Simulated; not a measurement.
# SnTiPd, PBE: a self-consistent calculation at fixed positions

Program: an electronic-structure code (development build), plane waves with its own PAW datasets. The cell is a known structure type with other elements put in, at an estimated volume. It was generated, and needn't be a real material.

## Input

Lengths are in Å, energies in eV and positions fractional. Keys for the starting density, mixing and convergence are left out.

```yaml
crystal:
  lattice:
    - [0.0, 3.06953988, 3.06953988]
    - [3.06953988, 0.0, 3.06953988]
    - [3.06953988, 3.06953988, 0.0]
  atoms:
    - { symbol: Sn, position: [0.5, 0.5, 0.5] }
    - { symbol: Ti, position: [0.0, 0.0, 0.0] }
    - { symbol: Pd, position: [0.25, 0.25, 0.25] }
kpoints:
  mp_grid: { grid: [5, 5, 5], shift: [0.0, 0.0, 0.0] }
magnetization:
  spin_polarized: true
  magnetic_field: 4.57
scf:
  occupations: { method: gaussian, width: 0.1497 }
hamiltonian:
  pseudopotentials: { kind: paw }
  xc: pbe
basis:
  ecutwfc: 420
```

## Result

- Free energy: -15498.4386 eV per cell, -5166.1462 eV per atom (its zero depends on the PAW datasets)
- Energy extrapolated to zero smearing: -15498.4385 eV per cell
- Valence electrons: 44
- k-points at the start of the run: 10
- Spin: collinear, with every site's spin moment under 0.01 μB

Electrons near each atom are the smooth valence density's integral over a sphere (radii in Å: Sn 1.40, Ti 1.40, Pd 1.40). The spheres may overlap, only waves up to 11 Å⁻¹ are summed, and the values aren't ionic charges.

| Atom | Electrons |
|---|---|
| Sn 1 | 12.49 |
| Ti 2 | 10.79 |
| Pd 3 | 17.65 |

Long-wave Fourier components of the smooth valence density, as its integral over the cell times exp(-iG·r), in electrons:

| h k l | d, Å | Re | Im |
|---|---|---|---|
| 0 1 0 | 3.544 | -1.14 | -13.1 |
| 1 0 0 | 3.544 | -1.14 | -13.1 |
| 1 1 1 | 3.544 | -1.14 | 13.1 |
| 0 0 1 | 3.544 | -1.14 | -13.1 |
| 0 1 1 | 3.070 | 3.84 | 0.00 |
| 1 0 1 | 3.070 | 3.84 | 0.00 |
| 1 1 0 | 3.070 | 3.84 | 0.00 |
| 1 -1 0 | 2.171 | 19.3 | 0.00 |
| 0 1 -1 | 2.171 | 19.3 | 0.00 |
| 1 0 -1 | 2.171 | 19.3 | 0.00 |
| 1 2 1 | 2.171 | 19.3 | 0.00 |
| 2 1 1 | 2.171 | 19.3 | 0.00 |
| 1 1 2 | 2.171 | 19.3 | 0.00 |
| 0 2 1 | 1.851 | -0.31 | 6.39 |

This state isn't known to be the ground state.
